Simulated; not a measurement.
# Mn2Se4Cs4, BLYP: a self-consistent calculation at fixed positions

Program: an electronic-structure code (development build), plane waves with its own PAW datasets. The cell matches entry 1539896 of the Crystallography Open Database, at 1.031 times its volume per atom.

## Input

Lengths are in Å, energies in eV and positions fractional. Keys for the starting density, mixing and convergence are left out.

```yaml
crystal:
  lattice:
    - [0.0, 0.0, 6.752275]
    - [7.666519, 0.0, 0.0]
    - [3.83326, 7.234652, -3.376137]
  atoms:
    - { symbol: Mn, position: [0.25, 0.0, 0.0] }
    - { symbol: Mn, position: [0.75, 0.0, 0.0] }
    - { symbol: Se, position: [0.90209, 0.27841, 0.80418] }
    - { symbol: Se, position: [0.09791, 0.72159, 0.19582] }
    - { symbol: Se, position: [0.59791, 0.08259, 0.19582] }
    - { symbol: Se, position: [0.40209, 0.91741, 0.80418] }
    - { symbol: Cs, position: [0.14886, 0.19093, 0.29772] }
    - { symbol: Cs, position: [0.85114, 0.80907, 0.70228] }
    - { symbol: Cs, position: [0.35114, 0.48865, 0.70228] }
    - { symbol: Cs, position: [0.64886, 0.51135, 0.29772] }
kpoints:
  mp_grid: { grid: [3, 3, 3], shift: [0.0, 0.0, 0.5] }
magnetization:
  spin_polarized: false
scf:
  occupations: { method: fermi_dirac, width: 0.011 }
  lower_state_search: "off"
hamiltonian:
  pseudopotentials: { kind: paw }
  xc: blyp
basis:
  ecutwfc: 420
```

## Result

- Free energy: -52496.1495 eV per cell, -5249.6149 eV per atom (its zero depends on the PAW datasets)
- Energy extrapolated to zero smearing: -52496.1449 eV per cell
- Valence electrons: 130
- k-points at the start of the run: 8
- Spin: not polarised

Electrons near each atom are the smooth valence density's integral over a sphere (radii in Å: Mn 1.40, Se 1.40, Cs 1.40). The spheres may overlap, only waves up to 11 Å⁻¹ are summed, and the values aren't ionic charges.

| Atom | Electrons |
|---|---|
| Mn 1 | 14.16 |
| Mn 2 | 14.16 |
| Se 3 | 15.00 |
| Se 4 | 15.00 |
| Se 5 | 15.00 |
| Se 6 | 15.00 |
| Cs 7 | 6.70 |
| Cs 8 | 6.70 |
| Cs 9 | 6.70 |
| Cs 10 | 6.70 |

Long-wave Fourier components of the smooth valence density, as its integral over the cell times exp(-iG·r), in electrons:

| h k l | d, Å | Re | Im |
|---|---|---|---|
| 0 0 1 | 7.235 | 39.5 | 0.00 |
| 0 1 1 | 6.774 | 39.3 | 0.00 |
| 0 1 0 | 6.774 | 39.3 | 0.00 |
| 1 1 1 | 4.150 | 28.7 | 0.00 |
| 1 1 -1 | 4.150 | -28.7 | 0.00 |
| 1 -1 -2 | 4.150 | 28.7 | 0.00 |
| 1 -1 0 | 4.150 | -28.7 | 0.00 |
| 0 1 2 | 4.082 | 27.6 | 0.00 |
| 0 1 -1 | 4.082 | 27.6 | 0.00 |
| 0 2 1 | 3.833 | -16.5 | 0.00 |
| 0 0 2 | 3.617 | -28.8 | 0.00 |
| 0 2 2 | 3.387 | 13.8 | 0.00 |
| 0 2 0 | 3.387 | 13.8 | 0.00 |
| 2 0 -1 | 3.376 | 39.6 | 0.00 |

This state isn't known to be the ground state.
